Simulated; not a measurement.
# Ta8Ga24B, r2SCAN: a self-consistent calculation at fixed positions

Program: an electronic-structure code (development build), plane waves with its own PAW datasets. The cell is a crystal's, with a point defect. It was generated, and needn't be a real material.

## Input

Lengths are in Å, energies in eV and positions fractional. Keys for the starting density, mixing and convergence are left out.

```yaml
crystal:
  lattice:
    - [0.019114, 7.734837, 0.057906]
    - [5.607677, -1.885858, 4.371142]
    - [3.940813, 3.809943, -8.987989]
  atoms:
    - { symbol: Ta, position: [0.998316, 0.99825, 0.006913] }
    - { symbol: Ta, position: [0.000362, 0.011941, 0.508725] }
    - { symbol: Ta, position: [0.001403, 0.503408, 0.750524] }
    - { symbol: Ta, position: [0.989579, 0.475197, 0.258647] }
    - { symbol: Ta, position: [0.512519, 0.017742, 0.990352] }
    - { symbol: Ta, position: [0.512764, 0.002031, 0.502227] }
    - { symbol: Ta, position: [0.495432, 0.526442, 0.784417] }
    - { symbol: Ta, position: [0.494603, 0.498569, 0.278662] }
    - { symbol: Ga, position: [0.232364, 0.287557, 0.634912] }
    - { symbol: Ga, position: [0.23364, 0.244845, 0.129972] }
    - { symbol: Ga, position: [0.253087, 0.710361, 0.855842] }
    - { symbol: Ga, position: [0.277312, 0.736813, 0.372866] }
    - { symbol: Ga, position: [0.783437, 0.222584, 0.605199] }
    - { symbol: Ga, position: [0.77628, 0.2797, 0.110692] }
    - { symbol: Ga, position: [0.763601, 0.750478, 0.860227] }
    - { symbol: Ga, position: [0.732542, 0.742215, 0.375228] }
    - { symbol: Ga, position: [0.128158, 0.344937, 0.441815] }
    - { symbol: Ga, position: [0.128549, 0.394563, 0.931977] }
    - { symbol: Ga, position: [0.099117, 0.898601, 0.192782] }
    - { symbol: Ga, position: [0.130713, 0.907582, 0.714306] }
    - { symbol: Ga, position: [0.64715, 0.385279, 0.449119] }
    - { symbol: Ga, position: [0.626241, 0.365712, 0.927168] }
    - { symbol: Ga, position: [0.580259, 0.875859, 0.204649] }
    - { symbol: Ga, position: [0.631026, 0.851795, 0.694391] }
    - { symbol: Ga, position: [0.388783, 0.127605, 0.309135] }
    - { symbol: Ga, position: [0.383321, 0.106235, 0.798389] }
    - { symbol: Ga, position: [0.389944, 0.649029, 0.058077] }
    - { symbol: Ga, position: [0.360115, 0.601897, 0.548209] }
    - { symbol: Ga, position: [0.87023, 0.130022, 0.32502] }
    - { symbol: Ga, position: [0.884261, 0.152675, 0.790429] }
    - { symbol: Ga, position: [0.860357, 0.607643, 0.069126] }
    - { symbol: Ga, position: [0.890848, 0.61406, 0.545367] }
    - { symbol: B, position: [0.848623, 0.333135, 0.450911] }
kpoints:
  mp_grid: { grid: [3, 3, 2], shift: [0.0, 0.0, 0.0] }
magnetization:
  spin_polarized: false
scf:
  occupations: { method: gaussian, width: 0.0495 }
  lower_state_search: "off"
hamiltonian:
  pseudopotentials: { kind: paw }
  xc: r2scan
basis:
  ecutwfc: 500
```

## Result

- Free energy: -170669.2408 eV per cell, -5171.7952 eV per atom (its zero depends on the PAW datasets)
- Energy extrapolated to zero smearing: -170669.2339 eV per cell
- Valence electrons: 419
- k-points at the start of the run: 10
- Spin: not polarised

Electrons near each atom are the smooth valence density's integral over a sphere (radii in Å: Ta 1.40, Ga 1.40, B 1.15). The spheres may overlap, only waves up to 11 Å⁻¹ are summed, and the values aren't ionic charges.

| Atom | Electrons |
|---|---|
| Ta 1 | 11.11 |
| Ta 2 | 11.32 |
| Ta 3 | 11.42 |
| Ta 4 | 11.29 |
| Ta 5 | 11.06 |
| Ta 6 | 11.16 |
| Ta 7 | 11.38 |
| Ta 8 | 11.31 |
| Ga 9 | 12.41 |
| Ga 10 | 12.30 |
| Ga 11 | 12.48 |
| Ga 12 | 12.32 |
| Ga 13 | 12.93 |
| Ga 14 | 12.37 |
| Ga 15 | 12.35 |
| Ga 16 | 12.32 |
| Ga 17 | 12.57 |
| Ga 18 | 12.21 |
| Ga 19 | 12.11 |
| Ga 20 | 12.14 |
| Ga 21 | 12.79 |
| Ga 22 | 12.23 |
| Ga 23 | 12.23 |
| Ga 24 | 12.21 |
| Ga 25 | 12.20 |
| Ga 26 | 12.19 |
| Ga 27 | 12.15 |
| Ga 28 | 12.30 |
| Ga 29 | 12.96 |
| Ga 30 | 12.35 |
| Ga 31 | 12.18 |
| Ga 32 | 12.41 |
| B 33 | 4.22 |

Long-wave Fourier components of the smooth valence density, as its integral over the cell times exp(-iG·r), in electrons:

| h k l | d, Å | Re | Im |
|---|---|---|---|
| 0 0 1 | 9.525 | -8.98 | 3.05 |
| 1 0 0 | 7.139 | 5.38 | 4.28 |
| 0 1 0 | 6.897 | -8.26 | -8.63 |
| 1 0 1 | 6.780 | -0.08 | 0.10 |
| 0 1 -1 | 6.395 | 2.91 | 6.94 |
| 1 -1 1 | 5.886 | -5.22 | -10.9 |
| 1 -1 0 | 5.397 | -4.72 | 18.8 |
| 1 0 -1 | 5.030 | -6.52 | -8.12 |
| 0 1 1 | 5.023 | -2.34 | 5.05 |
| 0 0 2 | 4.763 | -3.63 | 15.1 |
| 1 -1 2 | 4.691 | -5.63 | -1.42 |
| 1 0 2 | 4.666 | 0.29 | -4.08 |
| 1 1 0 | 4.615 | 0.27 | -18.6 |
| 0 1 -2 | 4.476 | -13.4 | 1.74 |

This state isn't known to be the ground state.
